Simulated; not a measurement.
# Cd2Pd2Sn3Sb3, r2SCAN: a self-consistent calculation at fixed positions

Program: an electronic-structure code (development build), plane waves with its own PAW datasets. The cell is a stack of two films. It was generated, and needn't be a real material.

## Input

Lengths are in Å, energies in eV and positions fractional. Keys for the starting density, mixing and convergence are left out.

```yaml
crystal:
  lattice:
    - [3.232313, 0.010108, -0.004822]
    - [0.013287, 4.371884, -0.006668]
    - [-0.02067, -0.021743, 14.254466]
  atoms:
    - { symbol: Cd, position: [0.302038, 0.729128, 0.047351] }
    - { symbol: Cd, position: [0.30032, 0.751126, 0.221468] }
    - { symbol: Pd, position: [0.813394, 0.245785, 0.136859] }
    - { symbol: Pd, position: [0.787791, 0.22096, 0.301206] }
    - { symbol: Sn, position: [0.553688, 0.550862, 0.459597] }
    - { symbol: Sn, position: [0.541919, 0.082587, 0.671989] }
    - { symbol: Sn, position: [0.563211, 0.568696, 0.884248] }
    - { symbol: Sb, position: [0.079575, 0.07853, 0.453605] }
    - { symbol: Sb, position: [0.110926, 0.574538, 0.670084] }
    - { symbol: Sb, position: [0.060385, 0.05049, 0.89198] }
kpoints:
  mp_grid: { grid: [6, 4, 2], shift: [0.5, 0.0, 0.5] }
magnetization:
  spin_polarized: false
scf:
  occupations: { method: fermi_dirac }
  lower_state_search: "off"
hamiltonian:
  pseudopotentials: { kind: paw }
  xc: r2scan
basis:
  ecutwfc: 500
```

## Result

- Free energy: -68113.4603 eV per cell, -6811.3460 eV per atom (its zero depends on the PAW datasets)
- Energy extrapolated to zero smearing: -68113.3943 eV per cell
- Valence electrons: 163
- k-points at the start of the run: 24
- Spin: not polarised

Electrons near each atom are the smooth valence density's integral over a sphere (radii in Å: Cd 1.40, Pd 1.40, Sn 1.40, Sb 1.40). The spheres may overlap, only waves up to 11 Å⁻¹ are summed, and the values aren't ionic charges.

| Atom | Electrons |
|---|---|
| Cd 1 | 19.01 |
| Cd 2 | 18.84 |
| Pd 3 | 17.34 |
| Pd 4 | 17.57 |
| Sn 5 | 12.55 |
| Sn 6 | 12.52 |
| Sn 7 | 12.62 |
| Sb 8 | 13.50 |
| Sb 9 | 13.40 |
| Sb 10 | 13.42 |

Long-wave Fourier components of the smooth valence density, as its integral over the cell times exp(-iG·r), in electrons:

| h k l | d, Å | Re | Im |
|---|---|---|---|
| 0 0 1 | 14.254 | 9.13 | -19.8 |
| 0 0 2 | 7.127 | -5.52 | -6.02 |
| 0 0 3 | 4.752 | -2.86 | 2.93 |
| 0 1 0 | 4.372 | 1.25 | 2.28 |
| 0 1 -1 | 4.183 | 4.37 | 18.6 |
| 0 1 1 | 4.176 | -5.72 | 12.5 |
| 0 1 -2 | 3.732 | -11.5 | 4.56 |
| 0 1 2 | 3.722 | 6.20 | 14.0 |
| 0 0 4 | 3.564 | -9.30 | 28.4 |
| 1 0 0 | 3.232 | -1.45 | -8.99 |
| 0 1 -3 | 3.222 | 3.53 | -1.20 |
| 0 1 3 | 3.212 | -2.36 | 5.35 |
| 1 0 -1 | 3.154 | -7.15 | -6.39 |
| 1 0 1 | 3.150 | 3.82 | -10.1 |

This state isn't known to be the ground state.
